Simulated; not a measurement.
# Na2Sb2Cl6, a composed functional: a self-consistent calculation at fixed positions

Program: an electronic-structure code (development build), plane waves with its own PAW datasets. The cell is a known structure type with other elements put in, then strained and with its atoms displaced. It was generated, and needn't be a real material.

## Input

Lengths are in Å, energies in eV and positions fractional. Keys for the starting density, mixing and convergence are left out.

```yaml
crystal:
  lattice:
    - [3.088875, 5.619103, -0.174552]
    - [-3.231672, 5.701547, -0.007044]
    - [-0.120214, -3.878582, 6.435689]
  atoms:
    - { symbol: Na, position: [0.634154, 0.634936, 0.914967] }
    - { symbol: Na, position: [0.345386, 0.362177, 0.077819] }
    - { symbol: Sb, position: [0.812351, 0.809165, 0.488406] }
    - { symbol: Sb, position: [0.159782, 0.171541, 0.478048] }
    - { symbol: Cl, position: [0.767579, 0.053684, 0.267571] }
    - { symbol: Cl, position: [0.426786, 0.803187, 0.298576] }
    - { symbol: Cl, position: [0.027775, 0.44203, 0.273511] }
    - { symbol: Cl, position: [0.179019, 0.934688, 0.683442] }
    - { symbol: Cl, position: [0.539087, 0.198002, 0.690324] }
    - { symbol: Cl, position: [0.966114, 0.547995, 0.721129] }
kpoints:
  mp_grid: { grid: [2, 2, 2], shift: [0, 0, 0] }
magnetization:
  spin_polarized: false
scf:
  occupations: { method: fermi_dirac }
hamiltonian:
  pseudopotentials: { kind: paw }
  xc:
    exchange: pbe
    correlation: pbe
    exx: { coeff: 0.141, omega: 0.126 }
basis:
  ecutwfc: 420
```

## Result

The hybrid ran on the mesh above. Its free energy and density were then corrected to a 4×4×3 mesh, by adding the change that a PBE run showed between the two meshes.

- Free energy: -22426.6122 eV per cell, -2242.6612 eV per atom (its zero depends on the PAW datasets)
- Valence electrons: 90
- k-points at the start of the run: 8
- Spin: not polarised

Electrons near each atom are the smooth valence density's integral over a sphere (radii in Å: Na 1.40, Sb 1.40, Cl 1.28). The spheres may overlap, only waves up to 11 Å⁻¹ are summed, and the values aren't ionic charges.

| Atom | Electrons |
|---|---|
| Na 1 | 8.21 |
| Na 2 | 8.27 |
| Sb 3 | 13.56 |
| Sb 4 | 13.52 |
| Cl 5 | 6.35 |
| Cl 6 | 6.56 |
| Cl 7 | 6.44 |
| Cl 8 | 6.37 |
| Cl 9 | 6.47 |
| Cl 10 | 6.38 |

Long-wave Fourier components of the smooth valence density, as its integral over the cell times exp(-iG·r), in electrons:

| h k l | d, Å | Re | Im |
|---|---|---|---|
| 0 0 1 | 6.366 | -20.6 | -3.03 |
| 1 1 -1 | 5.474 | 8.87 | 0.50 |
| 0 1 0 | 5.398 | 3.65 | 0.57 |
| 1 0 0 | 5.157 | 5.21 | 0.03 |
| 1 0 -1 | 4.866 | -16.2 | 0.37 |
| 1 1 0 | 4.797 | -21.1 | -1.44 |
| 0 1 -1 | 4.753 | -16.4 | 0.81 |
| 1 1 -2 | 3.710 | -25.8 | 0.54 |
| 0 1 1 | 3.683 | -22.2 | -2.86 |
| 1 0 1 | 3.485 | -18.4 | -0.79 |
| 1 2 -1 | 3.276 | 21.4 | 1.88 |
| 1 0 -2 | 3.224 | 10.4 | -0.84 |
| 2 1 -1 | 3.200 | 22.1 | 1.97 |
| 0 0 2 | 3.183 | 5.58 | 1.49 |

This state isn't known to be the ground state.
